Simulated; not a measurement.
# Si2Mg4O8, a composed functional: a self-consistent calculation at fixed positions

Program: an electronic-structure code (development build), plane waves with its own PAW datasets. The cell is strained, with displaced atoms. It was generated, and needn't be a real material.

## Input

Lengths are in Å, energies in eV and positions fractional. Keys for the starting density, mixing and convergence are left out.

```yaml
crystal:
  lattice:
    - [5.00036, -0.004886, -0.032311]
    - [-0.008684, 8.884672, -0.072053]
    - [-0.017842, -0.022389, 2.757859]
  atoms:
    - { symbol: Si, position: [0.993888, 0.975179, 0.04398] }
    - { symbol: Si, position: [0.503311, 0.49538, 0.99217] }
    - { symbol: Mg, position: [0.080186, 0.342705, 0.519232] }
    - { symbol: Mg, position: [0.904064, 0.677418, 0.520982] }
    - { symbol: Mg, position: [0.580537, 0.170175, 0.553748] }
    - { symbol: Mg, position: [0.420107, 0.838832, 0.515835] }
    - { symbol: O, position: [0.172449, 0.022307, 0.493624] }
    - { symbol: O, position: [0.802962, 0.962128, 0.472135] }
    - { symbol: O, position: [0.712043, 0.44733, 0.557918] }
    - { symbol: O, position: [0.280828, 0.536801, 0.567751] }
    - { symbol: O, position: [0.361135, 0.316988, 0.002203] }
    - { symbol: O, position: [0.609071, 0.707115, 0.039884] }
    - { symbol: O, position: [0.910618, 0.193427, 0.04354] }
    - { symbol: O, position: [0.093595, 0.822847, 0.920101] }
kpoints:
  mp_grid: { grid: [4, 2, 6], shift: [0.0, 0.0, 0.5] }
magnetization:
  spin_polarized: false
scf:
  occupations: { method: fermi_dirac, width: 0.1003 }
  lower_state_search: "off"
hamiltonian:
  pseudopotentials: { kind: paw }
  xc: { exchange: r2scan, correlation: pbe }
basis:
  ecutwfc: 500
```

## Result

- Free energy: -13546.5904 eV per cell, -967.6136 eV per atom (its zero depends on the PAW datasets)
- Energy extrapolated to zero smearing: -13546.5904 eV per cell
- Valence electrons: 96
- k-points at the start of the run: 24
- Spin: not polarised

Electrons near each atom are the smooth valence density's integral over a sphere (radii in Å: Si 1.40, Mg 1.40, O 0.95). The spheres may overlap, only waves up to 11 Å⁻¹ are summed, and the values aren't ionic charges.

| Atom | Electrons |
|---|---|
| Si 1 | 9.04 |
| Si 2 | 6.49 |
| Mg 3 | 10.10 |
| Mg 4 | 9.74 |
| Mg 5 | 9.31 |
| Mg 6 | 9.79 |
| O 7 | 6.11 |
| O 8 | 6.13 |
| O 9 | 5.98 |
| O 10 | 5.99 |
| O 11 | 5.97 |
| O 12 | 5.89 |
| O 13 | 5.85 |
| O 14 | 6.16 |

Long-wave Fourier components of the smooth valence density, as the integral over the cell of the density times exp(-iG·r), in electrons:

| h k l | d, Å | Re | Im |
|---|---|---|---|
| 0 1 0 | 8.884 | 1.14 | 0.70 |
| 1 0 0 | 5.000 | 3.16 | 0.24 |
| 0 2 0 | 4.442 | -9.26 | 6.15 |
| 1 -1 0 | 4.361 | 3.69 | 1.27 |
| 1 1 0 | 4.353 | 1.12 | 0.56 |
| 1 -2 0 | 3.324 | -11.3 | -3.66 |
| 1 2 0 | 3.317 | 14.3 | -1.63 |
| 0 3 0 | 2.961 | 0.54 | -1.31 |
| 0 0 1 | 2.757 | -25.7 | 6.73 |
| 0 1 -1 | 2.646 | -0.15 | 2.13 |
| 0 1 1 | 2.621 | -0.97 | -3.80 |
| 1 -3 0 | 2.550 | 12.8 | 0.17 |
| 1 3 0 | 2.546 | 19.5 | 0.18 |
| 2 0 0 | 2.500 | 4.18 | -0.72 |

This state isn't known to be the ground state.
